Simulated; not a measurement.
# Pd9Tm3, PBE: a self-consistent calculation at fixed positions

Program: an electronic-structure code (development build), plane waves with its own PAW datasets. The cell is a slab in vacuum. It was generated, and needn't be a real material.

## Input

Lengths are in Å, energies in eV and positions fractional. Keys for the starting density, mixing and convergence are left out.

```yaml
crystal:
  lattice:
    - [4.127591, 0.0, 0.0]
    - [-0.231291, 4.023158, 0.0]
    - [0.0, 0.0, 27.11529382]
  atoms:
    - { symbol: Pd, position: [0.456958, 0.524208, 0.38330643] }
    - { symbol: Pd, position: [0.415551, 0.490547, 0.54027714] }
    - { symbol: Pd, position: [0.430262, 0.536651, 0.68652377] }
    - { symbol: Pd, position: [0.019842, 0.493143, 0.31347623] }
    - { symbol: Pd, position: [0.993733, 0.556366, 0.46520376] }
    - { symbol: Pd, position: [0.93103, 0.467331, 0.60354399] }
    - { symbol: Pd, position: [0.515316, 0.989008, 0.31375154] }
    - { symbol: Pd, position: [0.456639, 0.009793, 0.45147905] }
    - { symbol: Pd, position: [0.459858, 0.024624, 0.60718594] }
    - { symbol: Tm, position: [0.991558, 0.029451, 0.38606771] }
    - { symbol: Tm, position: [0.961808, 0.958642, 0.53527987] }
    - { symbol: Tm, position: [0.905462, 0.009275, 0.68351822] }
kpoints:
  mp_grid: { grid: [5, 5, 1], shift: [0.5, 0.0, 0.0] }
magnetization:
  spin_polarized: false
scf:
  occupations: { method: fermi_dirac }
  lower_state_search: "off"
hamiltonian:
  pseudopotentials: { kind: paw }
  xc: pbe
efield:
  axis: 3
  dipole_correction: true
basis:
  ecutwfc: 420
```

## Result

- Free energy: -101493.1964 eV per cell, -8457.7664 eV per atom (its zero depends on the PAW datasets)
- Energy extrapolated to zero smearing: -101492.4444 eV per cell
- Valence electrons: 231
- k-points at the start of the run: 13
- Spin: not polarised

Electrons near each atom are the smooth valence density's integral over a sphere (radii in Å: Pd 1.40, Tm 1.40). The spheres may overlap, only waves up to 11 Å⁻¹ are summed, and the values aren't ionic charges.

| Atom | Electrons |
|---|---|
| Pd 1 | 17.41 |
| Pd 2 | 17.44 |
| Pd 3 | 17.25 |
| Pd 4 | 17.21 |
| Pd 5 | 17.40 |
| Pd 6 | 17.44 |
| Pd 7 | 17.19 |
| Pd 8 | 17.39 |
| Pd 9 | 17.41 |
| Tm 10 | 21.15 |
| Tm 11 | 21.19 |
| Tm 12 | 20.95 |

Long-wave Fourier components of the smooth valence density, as its integral over the cell times exp(-iG·r), in electrons:

| h k l | d, Å | Re | Im |
|---|---|---|---|
| 0 0 1 | 27.115 | -163 | -0.32 |
| 0 0 2 | 13.558 | 27.7 | 0.95 |
| 0 0 3 | 9.038 | 50.7 | -0.18 |
| 0 0 4 | 6.779 | -30.5 | -4.10 |
| 0 0 5 | 5.423 | -19.1 | 11.0 |
| 0 0 6 | 4.519 | 21.2 | -15.6 |
| 1 0 0 | 4.121 | 12.1 | -2.71 |
| 1 0 1 | 4.074 | -18.2 | 4.42 |
| 1 0 -1 | 4.074 | -3.00 | 4.01 |
| 0 1 0 | 4.023 | 12.9 | 4.16 |
| 0 1 1 | 3.980 | -8.62 | -2.93 |
| 0 1 -1 | 3.980 | -9.81 | -4.53 |
| 1 0 2 | 3.943 | 16.2 | -6.75 |
| 1 0 -2 | 3.943 | -1.58 | -6.53 |

This state isn't known to be the ground state.
